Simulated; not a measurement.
# HBr, a composed functional: a self-consistent calculation at fixed positions

Program: an electronic-structure code (development build), plane waves with its own PAW datasets. The cell matches entry 1010386 of the Crystallography Open Database, at 0.996 times its volume per atom.

## Input

Lengths are in Å, energies in eV and positions fractional. Keys for the starting density, mixing and convergence are left out.

```yaml
crystal:
  lattice:
    - [0.0, 2.81633066, 3.02755546]
    - [2.77388596, 0.0, 3.02755546]
    - [2.77388596, 2.81633066, 0.0]
  atoms:
    - { symbol: H, position: [0.0, 0.0, 0.0] }
    - { symbol: Br, position: [0.5, 0.5, 0.5] }
kpoints:
  mp_grid: { grid: [5, 5, 5], shift: [0.5, 0.0, 0.5] }
magnetization:
  spin_polarized: false
scf:
  occupations: { method: fermi_dirac }
  lower_state_search: "off"
hamiltonian:
  pseudopotentials: { kind: paw }
  xc: { exchange: r2scan, correlation: pbesol }
basis:
  ecutwfc: 500
```

## Result

- Free energy: -2812.4811 eV per cell, -1406.2406 eV per atom (its zero depends on the PAW datasets)
- Energy extrapolated to zero smearing: -2812.4725 eV per cell
- Valence electrons: 8
- k-points at the start of the run: 27
- Spin: not polarised

Electrons near each atom are the smooth valence density's integral over a sphere (radii in Å: H 0.66, Br 1.40). The spheres may overlap, only waves up to 11 Å⁻¹ are summed, and the values aren't ionic charges.

| Atom | Electrons |
|---|---|
| H 1 | 0.31 |
| Br 2 | 5.82 |

Long-wave Fourier components of the smooth valence density, as its integral over the cell times exp(-iG·r), in electrons:

| h k l | d, Å | Re | Im |
|---|---|---|---|
| 0 0 1 | 3.310 | -2.82 | 0.00 |
| 0 1 0 | 3.310 | -2.82 | 0.00 |
| 1 0 0 | 3.310 | -2.82 | 0.00 |
| 1 1 1 | 3.310 | -2.82 | 0.00 |
| 1 1 0 | 3.028 | 3.23 | 0.00 |
| 1 0 1 | 2.816 | 2.85 | 0.00 |
| 0 1 1 | 2.774 | 2.78 | 0.00 |
| 0 1 -1 | 2.062 | 1.10 | 0.00 |
| 2 1 1 | 2.062 | 1.10 | 0.00 |
| 1 0 -1 | 2.045 | 1.06 | 0.00 |
| 1 2 1 | 2.045 | 1.06 | 0.00 |
| 1 1 2 | 1.976 | 0.92 | 0.00 |
| 1 -1 0 | 1.976 | 0.92 | 0.00 |
| 2 1 0 | 1.798 | -0.13 | 0.00 |

This state isn't known to be the ground state.
